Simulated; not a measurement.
# AgF6O2, a composed functional: a self-consistent calculation at fixed positions

Program: an electronic-structure code (development build), plane waves with its own PAW datasets. The cell is a known structure type with other elements put in, at an estimated volume. It was generated, and needn't be a real material.

## Input

Lengths are in Å, energies in eV and positions fractional. Keys for the starting density, mixing and convergence are left out.

```yaml
crystal:
  lattice:
    - [4.971112, 0.0, 0.0]
    - [1.061232, 4.910894, 0.0]
    - [0.0302, 1.002754, 4.929577]
  atoms:
    - { symbol: Ag, position: [0.0, 0.0, 0.0] }
    - { symbol: F, position: [0.08929, 0.23128, 0.68493] }
    - { symbol: F, position: [0.91071, 0.76872, 0.31507] }
    - { symbol: O, position: [0.5379, 0.57518, 0.55197] }
    - { symbol: O, position: [0.4621, 0.42482, 0.44803] }
    - { symbol: F, position: [0.22848, 0.6859, 0.90448] }
    - { symbol: F, position: [0.77152, 0.3141, 0.09552] }
    - { symbol: F, position: [0.29551, 0.05159, 0.19543] }
    - { symbol: F, position: [0.70449, 0.94841, 0.80457] }
kpoints:
  mp_grid: { grid: [2, 2, 2], shift: [0, 0, 0] }
magnetization:
  spin_polarized: false
scf:
  occupations: { method: fermi_dirac }
hamiltonian:
  pseudopotentials: { kind: paw }
  xc:
    exchange: pbe
    correlation: pbe
    exx: { coeff: 0.392, omega: 0.252 }
basis:
  ecutwfc: 420
```

## Result

The hybrid ran on the mesh above. Its free energy and density were then corrected to a 4×4×4 mesh, by adding the change that a PBE run showed between the two meshes.

- Free energy: -13556.1284 eV per cell, -1506.2365 eV per atom (its zero depends on the PAW datasets)
- Valence electrons: 73
- k-points at the start of the run: 8
- Spin: not polarised

Electrons near each atom are the smooth valence density's integral over a sphere (radii in Å: Ag 1.40, F 0.96, O 0.95). The spheres may overlap, only waves up to 11 Å⁻¹ are summed, and the values aren't ionic charges.

| Atom | Electrons |
|---|---|
| Ag 1 | 19.32 |
| F 2 | 6.68 |
| F 3 | 6.68 |
| O 4 | 5.99 |
| O 5 | 5.99 |
| F 6 | 6.68 |
| F 7 | 6.68 |
| F 8 | 6.70 |
| F 9 | 6.70 |

Long-wave Fourier components of the smooth valence density, as its integral over the cell times exp(-iG·r), in electrons:

| h k l | d, Å | Re | Im |
|---|---|---|---|
| 0 0 1 | 4.930 | 15.9 | 0.00 |
| 1 0 0 | 4.856 | 14.8 | 0.00 |
| 0 1 0 | 4.812 | 15.3 | 0.00 |
| 1 1 0 | 3.856 | 19.2 | 0.00 |
| 0 1 1 | 3.848 | 20.8 | 0.00 |
| 1 0 -1 | 3.525 | 16.8 | 0.00 |
| 1 0 1 | 3.397 | 18.3 | 0.00 |
| 1 1 1 | 3.250 | 13.7 | 0.00 |
| 0 1 -1 | 3.144 | 19.1 | 0.00 |
| 1 -1 0 | 3.102 | 17.0 | 0.00 |
| 1 1 -1 | 2.861 | 14.1 | 0.00 |
| 1 -1 -1 | 2.826 | 13.1 | 0.00 |
| 0 0 2 | 2.465 | 5.38 | 0.00 |
| 1 -1 1 | 2.462 | -23.7 | 0.00 |

This state isn't known to be the ground state.
